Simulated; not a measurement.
# NbN, r2SCAN0: a self-consistent calculation at fixed positions

Program: an electronic-structure code (development build), plane waves with its own PAW datasets. The system is an isolated atom, molecule or cluster in a periodic box.

## Input

Lengths are in Å, energies in eV and positions fractional. Keys for the starting density, mixing and convergence are left out.

```yaml
crystal:
  lattice:
    - [8.298084, 0.0, 0.0]
    - [0.0, 9.601216, 0.0]
    - [0.0, 0.0, 11.604399]
  atoms:
    - { symbol: Nb, position: [0.567218311, 0.611574215, 0.334731442], spin: 5.0 }
    - { symbol: "N", position: [0.432781689, 0.388425785, 0.665268558], spin: 3.0 }
kpoints:
  mp_grid: { grid: [1, 1, 1], shift: [0, 0, 0] }
magnetization:
  spin_polarized: true
scf:
  occupations: { method: gaussian, width: 0.0243 }
hamiltonian:
  pseudopotentials: { kind: paw }
  xc: r2scan0
basis:
  ecutwfc: 500
```

## Result

- Free energy: -4936.8895 eV per cell, -2468.4447 eV per atom (its zero depends on the PAW datasets)
- Valence electrons: 18
- k-points at the start of the run: 1
- Spin: collinear
- Total spin moment of the cell: about 8.0 μB

Electrons near each atom are the smooth valence density's integral over a sphere (radii in Å: Nb 1.40, N 1.02). The spheres may overlap, only waves up to 11 Å⁻¹ are summed, and the values aren't ionic charges. The spin moments are the program's own, from other spheres that don't overlap.

| Atom | Electrons | Spin moment, μB |
|---|---|---|
| Nb 1 | 11.12 | 4.34 |
| N 2 | 4.06 | 2.98 |

Long-wave Fourier components of the smooth valence density, as its integral over the cell times exp(-iG·r), in electrons:

| h k l | d, Å | Re | Im |
|---|---|---|---|
| 0 0 1 | 11.604 | -8.72 | -6.46 |
| 0 1 0 | 9.601 | -12.8 | 4.68 |
| 1 0 0 | 8.298 | -15.0 | 2.87 |
| 0 1 1 | 7.397 | 15.1 | 2.24 |
| 0 1 -1 | 7.397 | -2.70 | -6.79 |
| 1 0 1 | 6.750 | 12.8 | 3.79 |
| 1 0 -1 | 6.750 | 1.73 | -6.63 |
| 1 1 0 | 6.278 | 6.67 | -5.83 |
| 1 -1 0 | 6.278 | 14.7 | 1.75 |
| 0 0 2 | 5.802 | -7.31 | 5.51 |
| 1 1 1 | 5.522 | -14.6 | 0.51 |
| 1 1 -1 | 5.522 | 8.29 | 5.15 |
| 1 -1 1 | 5.522 | -3.70 | -5.85 |
| 1 -1 -1 | 5.522 | -10.7 | 4.17 |

A later search on this cell and these settings reached a state 10 meV per atom lower, so the state above isn't the ground state.
